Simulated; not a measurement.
# Li2Br2, r2SCAN: a self-consistent calculation at fixed positions

Program: an electronic-structure code (development build), plane waves with its own PAW datasets. The cell is a known structure type with other elements put in, at an estimated volume. It was generated, and needn't be a real material.

## Input

Lengths are in Å, energies in eV and positions fractional. Keys for the starting density, mixing and convergence are left out.

```yaml
crystal:
  lattice:
    - [3.373463, 0.0, 0.0]
    - [-1.686732, 2.921511, 0.0]
    - [-1.686732, 0.973837, 9.010732]
  atoms:
    - { symbol: Li, position: [0.2092, 0.7908, 0.6276] }
    - { symbol: Li, position: [0.7908, 0.2092, 0.3724] }
    - { symbol: Br, position: [0.3917, 0.6083, 0.1751] }
    - { symbol: Br, position: [0.6083, 0.3917, 0.8249] }
kpoints:
  mp_grid: { grid: [6, 6, 2], shift: [0.5, 0.5, 0.0] }
magnetization:
  spin_polarized: false
scf:
  occupations: { method: fermi_dirac }
  lower_state_search: "off"
hamiltonian:
  pseudopotentials: { kind: paw }
  xc: r2scan
basis:
  ecutwfc: 500
```

## Result

- Free energy: -5998.8671 eV per cell, -1499.7168 eV per atom (its zero depends on the PAW datasets)
- Energy extrapolated to zero smearing: -5998.8301 eV per cell
- Valence electrons: 20
- k-points at the start of the run: 24
- Spin: not polarised

Electrons near each atom are the smooth valence density's integral over a sphere (radii in Å: Li 1.40, Br 1.40). The spheres may overlap, only waves up to 11 Å⁻¹ are summed, and the values aren't ionic charges.

| Atom | Electrons |
|---|---|
| Li 1 | 2.58 |
| Li 2 | 2.58 |
| Br 3 | 6.03 |
| Br 4 | 6.03 |

Long-wave Fourier components of the smooth valence density, as the integral over the cell of the density times exp(-iG·r), in electrons:

| h k l | d, Å | Re | Im |
|---|---|---|---|
| 0 0 1 | 9.011 | 2.11 | 0.00 |
| 0 0 2 | 4.505 | -6.06 | 0.00 |
| 0 0 3 | 3.004 | -2.81 | 0.00 |
| 0 1 0 | 2.905 | -3.33 | 0.00 |
| 1 0 0 | 2.905 | -3.33 | 0.00 |
| 1 -1 -1 | 2.905 | -3.33 | 0.00 |
| 0 1 1 | 2.856 | -1.93 | 0.00 |
| 1 0 -1 | 2.856 | -1.93 | 0.00 |
| 1 -1 0 | 2.856 | -1.93 | 0.00 |
| 0 1 -1 | 2.682 | -2.19 | 0.00 |
| 1 0 1 | 2.682 | -2.19 | 0.00 |
| 1 -1 -2 | 2.682 | -2.19 | 0.00 |
| 0 1 2 | 2.570 | 7.10 | 0.00 |
| 1 0 -2 | 2.570 | 7.10 | 0.00 |

This state isn't known to be the ground state.
